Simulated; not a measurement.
# Zr4C2Sn2, a composed functional +U: a self-consistent calculation at fixed positions

Program: an electronic-structure code (development build), plane waves with its own PAW datasets. The cell is a known structure type with other elements put in, then strained and with its atoms displaced. It was generated, and needn't be a real material.

## Input

Lengths are in Å, energies in eV and positions fractional. Keys for the starting density, mixing and convergence are left out.

```yaml
crystal:
  lattice:
    - [1.762564, 3.191955, -0.05302]
    - [-1.765708, 3.193769, 0.008164]
    - [-0.218179, -0.092351, 12.865493]
  atoms:
    - { symbol: Zr, position: [0.336161, 0.328573, 0.099346] }
    - { symbol: Zr, position: [0.673339, 0.64657, 0.598559] }
    - { symbol: Zr, position: [0.341084, 0.32787, 0.403076] }
    - { symbol: Zr, position: [0.666978, 0.638166, 0.8987] }
    - { symbol: C, position: [0.01048, 0.018485, 0.995066] }
    - { symbol: C, position: [0.002979, 0.00759, 0.493183] }
    - { symbol: Sn, position: [0.656645, 0.685969, 0.257009] }
    - { symbol: Sn, position: [0.293351, 0.371601, 0.749155] }
kpoints:
  mp_grid: { grid: [6, 6, 2], shift: [0.0, 0.5, 0.0] }
magnetization:
  spin_polarized: false
scf:
  occupations: { method: fermi_dirac, width: 0.0356 }
  lower_state_search: "off"
hamiltonian:
  pseudopotentials: { kind: paw }
  xc: { exchange: rpbe, correlation: none }
  hubbard:
    projectors: all-electron-ortho-atomic
    sites: [{ species: C, l: p, u_eff: 6.42 }]
basis:
  ecutwfc: 420
```

## Result

- Free energy: -28943.7492 eV per cell, -3617.9687 eV per atom (its zero depends on the PAW datasets)
- Energy extrapolated to zero smearing: -28943.7400 eV per cell
- Valence electrons: 84
- k-points at the start of the run: 36
- Spin: not polarised

Electrons near each atom are the smooth valence density's integral over a sphere (radii in Å: Zr 1.40, C 1.06, Sn 1.40). The spheres may overlap, only waves up to 11 Å⁻¹ are summed, and the values aren't ionic charges.

| Atom | Electrons |
|---|---|
| Zr 1 | 10.00 |
| Zr 2 | 10.08 |
| Zr 3 | 10.16 |
| Zr 4 | 10.12 |
| C 5 | 3.74 |
| C 6 | 3.76 |
| Sn 7 | 12.65 |
| Sn 8 | 12.68 |

Eigenvalues of the Hubbard occupation matrices (for one spin):

- C 5 2p: 0.56 0.58 0.61
- C 6 2p: 0.56 0.58 0.60

Long-wave Fourier components of the smooth valence density, as the integral over the cell of the density times exp(-iG·r), in electrons:

| h k l | d, Å | Re | Im |
|---|---|---|---|
| 0 0 1 | 12.859 | -0.88 | 0.18 |
| 0 0 2 | 6.429 | -4.26 | 1.49 |
| 0 0 3 | 4.286 | 0.81 | -0.37 |
| 0 0 4 | 3.215 | 2.20 | -0.59 |
| 1 1 0 | 3.193 | -15.1 | -1.17 |
| 1 1 -1 | 3.109 | 2.01 | -1.40 |
| 0 1 0 | 3.089 | -17.5 | 0.01 |
| 1 1 1 | 3.088 | -0.90 | 0.82 |
| 1 0 0 | 3.085 | -14.2 | -0.96 |
| 1 0 -1 | 3.026 | -2.61 | -3.15 |
| 0 1 1 | 3.019 | 2.04 | -4.30 |
| 0 1 -1 | 2.988 | -2.04 | 3.07 |
| 1 0 1 | 2.975 | 3.08 | 2.05 |
| 1 1 -2 | 2.876 | 8.99 | -1.41 |

This state isn't known to be the ground state.
